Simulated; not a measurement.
# As6Al4K6, a composed functional: a self-consistent calculation at fixed positions

Program: an electronic-structure code (development build), plane waves with its own PAW datasets. The cell is a slab in vacuum. It was generated, and needn't be a real material.

## Input

Lengths are in Å, energies in eV and positions fractional. Keys for the starting density, mixing and convergence are left out.

```yaml
crystal:
  lattice:
    - [10.471589, 0.0, 0.0]
    - [-2.919199, -7.225565, 0.0]
    - [0.0, 0.0, 22.03050795]
  atoms:
    - { symbol: As, position: [0.525812, 0.182487, 0.51876262] }
    - { symbol: As, position: [0.440089, 0.796452, 0.38758187] }
    - { symbol: As, position: [0.175851, 0.749577, 0.53078835] }
    - { symbol: As, position: [0.823459, 0.236213, 0.40302801] }
    - { symbol: As, position: [0.743177, 0.839307, 0.53914463] }
    - { symbol: As, position: [0.280941, 0.116977, 0.4040223] }
    - { symbol: Al, position: [0.655952, 0.975701, 0.46434755] }
    - { symbol: Al, position: [0.315045, 0.913827, 0.6141714] }
    - { symbol: Al, position: [0.341885, 0.987433, 0.46377957] }
    - { symbol: Al, position: [0.640948, 0.996798, 0.60816634] }
    - { symbol: K, position: [0.414214, 0.551055, 0.52282904] }
    - { symbol: K, position: [0.595367, 0.45559, 0.3858286] }
    - { symbol: K, position: [0.852379, 0.454917, 0.5318332] }
    - { symbol: K, position: [0.168713, 0.560599, 0.40079101] }
    - { symbol: K, position: [0.066218, 0.110123, 0.5366923] }
    - { symbol: K, position: [0.936617, 0.869829, 0.39278551] }
kpoints:
  mp_grid: { grid: [2, 3, 1], shift: [0.5, 0.0, 0.0] }
magnetization:
  spin_polarized: false
scf:
  occupations: { method: fermi_dirac }
  lower_state_search: "off"
hamiltonian:
  pseudopotentials: { kind: paw }
  xc: { exchange: { slater: 0.38, rpw86: 0.62 }, correlation: pbesol }
efield:
  axis: 3
  dipole_correction: true
  amplitude: -0.002
basis:
  ecutwfc: 420
```

## Result

- Free energy: -40319.2499 eV per cell, -2519.9531 eV per atom (its zero depends on the PAW datasets)
- Energy extrapolated to zero smearing: -40319.0073 eV per cell
- Valence electrons: 156
- k-points at the start of the run: 3
- Spin: not polarised

Electrons near each atom are the smooth valence density's integral over a sphere (radii in Å: As 1.40, Al 1.40, K 1.40). The spheres may overlap, only waves up to 11 Å⁻¹ are summed, and the values aren't ionic charges.

| Atom | Electrons |
|---|---|
| As 1 | 14.06 |
| As 2 | 13.87 |
| As 3 | 14.11 |
| As 4 | 13.85 |
| As 5 | 14.14 |
| As 6 | 14.24 |
| Al 7 | 2.10 |
| Al 8 | 1.79 |
| Al 9 | 3.06 |
| Al 10 | 1.78 |
| K 11 | 7.83 |
| K 12 | 7.81 |
| K 13 | 7.84 |
| K 14 | 7.89 |
| K 15 | 7.81 |
| K 16 | 7.80 |

Long-wave Fourier components of the smooth valence density, as its integral over the cell times exp(-iG·r), in electrons:

| h k l | d, Å | Re | Im |
|---|---|---|---|
| 0 0 1 | 22.030 | -137 | -27.4 |
| 0 0 2 | 11.015 | 87.8 | 38.3 |
| 1 0 0 | 9.709 | -13.5 | -3.43 |
| 1 0 1 | 8.885 | 6.72 | 6.54 |
| 1 0 -1 | 8.885 | 15.3 | -1.60 |
| 0 0 3 | 7.343 | -32.1 | -24.7 |
| 1 0 2 | 7.284 | 2.17 | -6.11 |
| 1 0 -2 | 7.284 | -12.6 | 5.90 |
| 1 -1 0 | 7.239 | -15.5 | -3.87 |
| 0 1 0 | 7.226 | 19.2 | 6.52 |
| 1 -1 1 | 6.877 | 14.9 | 8.07 |
| 1 -1 -1 | 6.877 | 11.5 | 1.19 |
| 0 1 1 | 6.866 | -21.2 | -6.08 |
| 0 1 -1 | 6.866 | -12.0 | -5.00 |

This state isn't known to be the ground state.
